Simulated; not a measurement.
# VO2Li, r2SCANh: a self-consistent calculation at fixed positions

Program: an electronic-structure code (development build), plane waves with its own PAW datasets. The cell is strained, with displaced atoms. It was generated, and needn't be a real material.

## Input

Lengths are in Å, energies in eV and positions fractional. Keys for the starting density, mixing and convergence are left out.

```yaml
crystal:
  lattice:
    - [2.884607, 0.099283, 0.022637]
    - [-1.356322, 2.431376, -0.062633]
    - [-1.374354, 0.674523, 4.883488]
  atoms:
    - { symbol: V, position: [0.497495, 0.517119, 0.500569], spin: 2.0 }
    - { symbol: O, position: [0.245103, 0.753599, 0.734029] }
    - { symbol: O, position: [0.765336, 0.243336, 0.272299] }
    - { symbol: Li, position: [0.002251, 0.02109, 0.00257] }
kpoints:
  mp_grid: { grid: [7, 7, 4], shift: [0, 0, 0] }
magnetization:
  spin_polarized: true
scf:
  occupations: { method: fermi_dirac }
hamiltonian:
  pseudopotentials: { kind: paw }
  xc: r2scanh
basis:
  ecutwfc: 500
```

## Result

- Free energy: -4263.2903 eV per cell, -1065.8226 eV per atom (its zero depends on the PAW datasets)
- Energy extrapolated to zero smearing: -4263.2903 eV per cell
- Valence electrons: 28
- k-points at the start of the run: 99
- Spin: collinear
- Total spin moment of the cell: about 2.0 μB

Electrons near each atom are the smooth valence density's integral over a sphere (radii in Å: V 1.40, O 0.95, Li 1.40). The spheres may overlap, only waves up to 11 Å⁻¹ are summed, and the values aren't ionic charges. The spin moments are the program's own, from other spheres that don't overlap.

| Atom | Electrons | Spin moment, μB |
|---|---|---|
| V 1 | 13.03 | 1.46 |
| O 2 | 5.82 | 0.03 |
| O 3 | 5.83 | 0.03 |
| Li 4 | 3.38 | 0.00 |

Long-wave Fourier components of the smooth valence density, as its integral over the cell times exp(-iG·r), in electrons:

| h k l | d, Å | Re | Im |
|---|---|---|---|
| 0 0 1 | 4.908 | -9.56 | 0.03 |
| 1 0 0 | 2.527 | -4.99 | -0.15 |
| 0 1 0 | 2.458 | -5.07 | 0.53 |
| 0 0 2 | 2.454 | 1.27 | 0.20 |
| 1 0 -1 | 2.429 | 0.96 | 0.24 |
| 1 -1 -1 | 2.371 | -4.96 | -0.65 |
| 1 -1 0 | 2.321 | 0.98 | 1.34 |
| 0 1 1 | 2.316 | 0.96 | -0.92 |
| 1 0 1 | 2.100 | 14.0 | -0.31 |
| 0 1 -1 | 2.095 | 14.0 | -0.61 |
| 1 -1 -2 | 1.988 | 13.1 | 0.94 |
| 1 0 -2 | 1.941 | -3.07 | -0.10 |
| 1 -1 1 | 1.902 | -2.76 | -0.59 |
| 0 1 2 | 1.856 | -2.69 | 0.34 |

This state isn't known to be the ground state. A hybrid can settle in a wrong state on a partly filled d or f shell, so these values are doubtful.
